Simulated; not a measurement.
# Co2, PBEsol: a self-consistent calculation at fixed positions

Program: an electronic-structure code (development build), plane waves with its own PAW datasets. The cell is a known structure type with other elements put in, at an estimated volume. It was generated, and needn't be a real material.

## Input

Lengths are in Å, energies in eV and positions fractional. Keys for the starting density, mixing and convergence are left out.

```yaml
crystal:
  lattice:
    - [2.5185549, -0.02094075, 0.04977904]
    - [-0.03062241, 2.44436302, 0.00275449]
    - [0.01957075, 0.02504355, 3.51138141]
  atoms:
    - { symbol: Co, position: [0.986332504, 0.953385096, 0.990926574], spin: 2.27, spin_axis: [0.74193, 0.47095, 0.47722] }
    - { symbol: Co, position: [0.494272014, 0.466294304, 0.481699725], spin: 2.27, spin_axis: [0.18391, -0.84836, -0.49645] }
kpoints:
  mp_grid: { grid: [7, 7, 5], shift: [0.0, 0.5, 0.0] }
magnetization:
  noncollinear: true
  spin_orbit: false
scf:
  occupations: { method: methfessel_paxton, width: 0.1876 }
hamiltonian:
  pseudopotentials: { kind: paw }
  xc: pbesol
basis:
  ecutwfc: 420
```

## Result

The moments were held by a constraint that the input above leaves out: spin_locking {"lock_directions": true}.

- Free energy: -10185.5131 eV per cell, -5092.7565 eV per atom (its zero depends on the PAW datasets)
- Energy extrapolated to zero smearing: -10185.5153 eV per cell
- Valence electrons: 34
- k-points at the start of the run: 123
- Spin: spinor wavefunctions
- Total spin moment of the cell: about (0.0, 0.0, 0.0) μB

Electrons near each atom are the smooth valence density's integral over a sphere (radii in Å: Co 1.39). The spheres may overlap, only waves up to 11 Å⁻¹ are summed, and the values aren't ionic charges. The spin moments are the program's own, under a smooth weight round each atom that overlaps its neighbours', so an atom can show some of a neighbour's spin and they needn't add up to the total.

| Atom | Electrons | Spin moment (x, y, z), μB |
|---|---|---|
| Co 1 | 17.13 | 0.01, 0.01, 0.01 |
| Co 2 | 17.13 | 0.00, -0.01, -0.01 |

Long-wave Fourier components of the smooth valence density, as its integral over the cell times exp(-iG·r), in electrons:

| h k l | d, Å | Re | Im |
|---|---|---|---|
| 0 0 1 | 3.510 | 0.07 | -0.79 |
| 1 0 0 | 2.518 | -0.03 | 0.57 |
| 0 1 0 | 2.444 | -0.23 | 0.88 |
| 1 0 1 | 2.071 | 19.4 | 2.87 |
| 1 0 -1 | 2.022 | 19.1 | -0.48 |
| 0 1 1 | 2.014 | 18.0 | 6.34 |
| 0 1 -1 | 1.998 | 18.7 | 3.13 |
| 1 -1 0 | 1.772 | 16.7 | -3.23 |
| 0 0 2 | 1.755 | 16.5 | 2.88 |
| 1 1 0 | 1.736 | 15.8 | 5.12 |
| 1 -1 1 | 1.590 | -0.07 | -0.67 |
| 1 -1 -1 | 1.575 | 0.05 | 0.19 |
| 1 1 1 | 1.571 | -0.21 | 0.50 |
| 1 1 -1 | 1.541 | -0.31 | 1.34 |
